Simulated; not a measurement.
# S8CuFeCr4, a composed functional: a self-consistent calculation at fixed positions

Program: an electronic-structure code (development build), plane waves with its own PAW datasets. The cell matches entry 1521718 of the Crystallography Open Database, at 0.986 times its volume per atom.

## Input

Lengths are in Å, energies in eV and positions fractional. Keys for the starting density, mixing and convergence are left out.

```yaml
crystal:
  lattice:
    - [0.0, 4.930282, 4.930282]
    - [4.930282, 0.0, 4.930282]
    - [4.930282, 4.930282, 0.0]
  atoms:
    - { symbol: S, position: [0.6148, 0.6148, 0.6148] }
    - { symbol: S, position: [0.1556, 0.6148, 0.6148] }
    - { symbol: S, position: [0.6148, 0.6148, 0.1556] }
    - { symbol: S, position: [0.6148, 0.1556, 0.6148] }
    - { symbol: S, position: [0.1317, 0.1317, 0.1317] }
    - { symbol: S, position: [0.6049, 0.1317, 0.1317] }
    - { symbol: S, position: [0.1317, 0.1317, 0.6049] }
    - { symbol: S, position: [0.1317, 0.6049, 0.1317] }
    - { symbol: Cu, position: [0.75, 0.75, 0.75] }
    - { symbol: Fe, position: [0.0, 0.0, 0.0] }
    - { symbol: Cr, position: [0.3749, 0.3749, 0.3749] }
    - { symbol: Cr, position: [0.8753, 0.3749, 0.3749] }
    - { symbol: Cr, position: [0.3749, 0.3749, 0.8753] }
    - { symbol: Cr, position: [0.3749, 0.8753, 0.3749] }
kpoints:
  mp_grid: { grid: [3, 3, 3], shift: [0.0, 0.0, 0.0] }
magnetization:
  spin_polarized: false
scf:
  occupations: { method: gaussian, width: 0.0467 }
  lower_state_search: "off"
hamiltonian:
  pseudopotentials: { kind: paw }
  xc: { exchange: r2scan, correlation: pbesol }
basis:
  ecutwfc: 500
```

## Result

- Free energy: -31945.1923 eV per cell, -2281.7995 eV per atom (its zero depends on the PAW datasets)
- Energy extrapolated to zero smearing: -31945.1842 eV per cell
- Valence electrons: 139
- k-points at the start of the run: 4
- Spin: not polarised

Electrons near each atom are the smooth valence density's integral over a sphere (radii in Å: S 1.32, Cu 1.40, Fe 1.40, Cr 1.40). The spheres may overlap, only waves up to 11 Å⁻¹ are summed, and the values aren't ionic charges.

| Atom | Electrons |
|---|---|
| S 1 | 5.51 |
| S 2 | 5.51 |
| S 3 | 5.51 |
| S 4 | 5.51 |
| S 5 | 5.51 |
| S 6 | 5.51 |
| S 7 | 5.51 |
| S 8 | 5.51 |
| Cu 9 | 18.66 |
| Fe 10 | 15.85 |
| Cr 11 | 13.47 |
| Cr 12 | 13.47 |
| Cr 13 | 13.47 |
| Cr 14 | 13.47 |

Long-wave Fourier components of the smooth valence density, as its integral over the cell times exp(-iG·r), in electrons:

| h k l | d, Å | Re | Im |
|---|---|---|---|
| 0 0 1 | 5.693 | -5.14 | -1.98 |
| 0 1 0 | 5.693 | -5.14 | -1.98 |
| 1 0 0 | 5.693 | -5.14 | -1.98 |
| 1 1 1 | 5.693 | -5.14 | 1.98 |
| 0 1 1 | 4.930 | -2.40 | 0.00 |
| 1 0 1 | 4.930 | -2.40 | 0.00 |
| 1 1 0 | 4.930 | -2.40 | 0.00 |
| 1 2 1 | 3.486 | 28.0 | 0.00 |
| 2 1 1 | 3.486 | 28.0 | 0.00 |
| 0 1 -1 | 3.486 | 28.0 | 0.00 |
| 1 0 -1 | 3.486 | 28.0 | 0.00 |
| 1 1 2 | 3.486 | 28.0 | 0.00 |
| 1 -1 0 | 3.486 | 28.0 | 0.00 |
| 0 1 2 | 2.973 | 24.0 | -27.3 |

This state isn't known to be the ground state.
